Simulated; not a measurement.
# HoBi2, PBE: a self-consistent calculation at fixed positions

Program: an electronic-structure code (development build), plane waves with its own PAW datasets. The cell is a known structure type with other elements put in, then strained and with its atoms displaced. It was generated, and needn't be a real material.

## Input

Lengths are in Å, energies in eV and positions fractional. Keys for the starting density, mixing and convergence are left out.

```yaml
crystal:
  lattice:
    - [4.97282, 0.07073, -0.084564]
    - [-2.425156, 4.236321, 0.0355]
    - [-0.060574, -0.00561, 3.392741]
  atoms:
    - { symbol: Ho, position: [0.049224, 0.046334, 0.920938] }
    - { symbol: Bi, position: [0.412854, 0.769718, 0.533494] }
    - { symbol: Bi, position: [0.724353, 0.433031, 0.52495] }
kpoints:
  mp_grid: { grid: [4, 4, 5], shift: [0.5, 0.0, 0.0] }
magnetization:
  spin_polarized: false
scf:
  occupations: { method: fermi_dirac }
  lower_state_search: "off"
hamiltonian:
  pseudopotentials: { kind: paw }
  xc: pbe
basis:
  ecutwfc: 420
```

## Result

- Free energy: -36109.3159 eV per cell, -12036.4386 eV per atom (its zero depends on the PAW datasets)
- Energy extrapolated to zero smearing: -36109.0017 eV per cell
- Valence electrons: 51
- k-points at the start of the run: 40
- Spin: not polarised

Electrons near each atom are the smooth valence density's integral over a sphere (radii in Å: Ho 1.40, Bi 1.40). The spheres may overlap, only waves up to 11 Å⁻¹ are summed, and the values aren't ionic charges.

| Atom | Electrons |
|---|---|
| Ho 1 | 19.16 |
| Bi 2 | 13.14 |
| Bi 3 | 13.14 |

Long-wave Fourier components of the smooth valence density, as its integral over the cell times exp(-iG·r), in electrons:

| h k l | d, Å | Re | Im |
|---|---|---|---|
| 1 0 0 | 4.349 | 4.91 | -0.02 |
| 0 1 0 | 4.270 | 7.42 | 1.52 |
| 1 -1 0 | 4.243 | 7.14 | -2.27 |
| 0 0 1 | 3.391 | -4.68 | 10.3 |
| 1 0 -1 | 2.716 | 16.1 | -11.0 |
| 1 -1 -1 | 2.687 | 17.0 | -3.74 |
| 0 1 -1 | 2.659 | 15.1 | -11.9 |
| 0 1 1 | 2.652 | 16.5 | -2.06 |
| 1 0 1 | 2.634 | 18.5 | -2.17 |
| 1 -1 1 | 2.613 | 16.5 | 5.81 |
| 1 1 0 | 2.501 | 15.8 | -17.7 |
| 2 -1 0 | 2.485 | 23.2 | -6.55 |
| 1 -2 0 | 2.440 | 19.3 | 12.2 |
| 2 0 0 | 2.175 | 5.93 | -3.09 |

This state isn't known to be the ground state.
